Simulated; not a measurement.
# Sc, a composed functional: a self-consistent calculation at fixed positions

Program: an electronic-structure code (development build), plane waves with its own PAW datasets. The cell is a known structure type with other elements put in, at an estimated volume. It was generated, and needn't be a real material.

## Input

Lengths are in Å, energies in eV and positions fractional. Keys for the starting density, mixing and convergence are left out.

```yaml
crystal:
  lattice:
    - [-1.927661, 1.927661, 1.927661]
    - [1.927661, -1.927661, 1.927661]
    - [1.927661, 1.927661, -1.927661]
  atoms:
    - { symbol: Sc, position: [0.0, 0.0, 0.0] }
kpoints:
  mp_grid: { grid: [7, 7, 7], shift: [0.5, 0.5, 0.5] }
magnetization:
  spin_polarized: false
scf:
  occupations: { method: fermi_dirac }
  lower_state_search: "off"
hamiltonian:
  pseudopotentials: { kind: paw }
  xc: { exchange: r2scan, correlation: pbe }
basis:
  ecutwfc: 500
```

## Result

- Free energy: -2140.3745 eV per cell, -2140.3745 eV per atom (its zero depends on the PAW datasets)
- Energy extrapolated to zero smearing: -2140.3435 eV per cell
- Valence electrons: 11
- k-points at the start of the run: 20
- Spin: not polarised

Electrons near each atom are the smooth valence density's integral over a sphere (radii in Å: Sc 1.40). The spheres may overlap, only waves up to 11 Å⁻¹ are summed, and the values aren't ionic charges.

| Atom | Electrons |
|---|---|
| Sc 1 | 9.24 |

Long-wave Fourier components of the smooth valence density, as its integral over the cell times exp(-iG·r), in electrons:

| h k l | d, Å | Re | Im |
|---|---|---|---|
| 1 0 -1 | 2.726 | 5.65 | 0.00 |
| 1 -1 0 | 2.726 | 5.65 | 0.00 |
| 0 0 1 | 2.726 | 5.65 | 0.00 |
| 0 1 0 | 2.726 | 5.65 | 0.00 |
| 0 1 -1 | 2.726 | 5.65 | 0.00 |
| 1 0 0 | 2.726 | 5.65 | 0.00 |
| 1 1 -1 | 1.928 | 4.01 | 0.00 |
| 1 -1 1 | 1.928 | 4.01 | 0.00 |
| 1 -1 -1 | 1.928 | 4.01 | 0.00 |
| 2 -1 -1 | 1.574 | 2.70 | 0.00 |
| 1 0 -2 | 1.574 | 2.70 | 0.00 |
| 1 -2 0 | 1.574 | 2.70 | 0.00 |
| 1 -2 1 | 1.574 | 2.70 | 0.00 |
| 2 0 -1 | 1.574 | 2.70 | 0.00 |

This state isn't known to be the ground state.
